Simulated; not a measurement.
# Mo6Sn2, PBE: a self-consistent calculation at fixed positions

Program: an electronic-structure code (development build), plane waves with its own PAW datasets. The cell is strained, with displaced atoms. It was generated, and needn't be a real material.

## Input

Lengths are in Å, energies in eV and positions fractional. Keys for the starting density, mixing and convergence are left out.

```yaml
crystal:
  lattice:
    - [5.305087, 0.084773, -0.00853]
    - [0.084773, 5.128608, 0.000618]
    - [-0.00853, 0.000618, 5.205355]
  atoms:
    - { symbol: Mo, position: [0.272927, 0.014317, 0.494755] }
    - { symbol: Mo, position: [0.453553, 0.754961, 0.02442] }
    - { symbol: Mo, position: [0.787583, 0.051528, 0.496648] }
    - { symbol: Mo, position: [0.507271, 0.250134, 0.038539] }
    - { symbol: Mo, position: [0.991245, 0.490224, 0.762417] }
    - { symbol: Mo, position: [0.007997, 0.486181, 0.243147] }
    - { symbol: Sn, position: [0.99404, 0.012855, 0.983898] }
    - { symbol: Sn, position: [0.491434, 0.484577, 0.483536] }
kpoints:
  mp_grid: { grid: [4, 4, 4], shift: [0.0, 0.0, 0.5] }
magnetization:
  spin_polarized: false
scf:
  occupations: { method: gaussian, width: 0.013 }
  lower_state_search: "off"
hamiltonian:
  pseudopotentials: { kind: paw }
  xc: pbe
basis:
  ecutwfc: 420
```

## Result

- Free energy: -41782.1257 eV per cell, -5222.7657 eV per atom (its zero depends on the PAW datasets)
- Energy extrapolated to zero smearing: -41782.1254 eV per cell
- Valence electrons: 112
- k-points at the start of the run: 32
- Spin: not polarised

Electrons near each atom are the smooth valence density's integral over a sphere (radii in Å: Mo 1.40, Sn 1.40). The spheres may overlap, only waves up to 11 Å⁻¹ are summed, and the values aren't ionic charges.

| Atom | Electrons |
|---|---|
| Mo 1 | 12.68 |
| Mo 2 | 12.69 |
| Mo 3 | 12.72 |
| Mo 4 | 12.76 |
| Mo 5 | 12.69 |
| Mo 6 | 12.72 |
| Sn 7 | 12.64 |
| Sn 8 | 12.65 |

Long-wave Fourier components of the smooth valence density, as its integral over the cell times exp(-iG·r), in electrons:

| h k l | d, Å | Re | Im |
|---|---|---|---|
| 1 0 0 | 5.303 | 1.51 | -3.11 |
| 0 0 1 | 5.205 | 0.92 | -5.12 |
| 0 1 0 | 5.127 | -0.19 | -8.30 |
| 1 1 0 | 3.747 | 6.15 | -1.31 |
| 1 0 -1 | 3.721 | 2.96 | -6.82 |
| 1 0 1 | 3.709 | -0.08 | 4.38 |
| 0 1 1 | 3.653 | -1.17 | 5.44 |
| 0 1 -1 | 3.652 | 1.16 | 2.65 |
| 1 -1 0 | 3.627 | -4.13 | 1.57 |
| 1 1 -1 | 3.044 | -2.30 | -0.18 |
| 1 1 1 | 3.038 | 0.51 | -0.91 |
| 1 -1 -1 | 2.979 | -2.71 | 0.67 |
| 1 -1 1 | 2.973 | -2.64 | 1.52 |
| 2 0 0 | 2.651 | 27.7 | 9.45 |

This state isn't known to be the ground state.
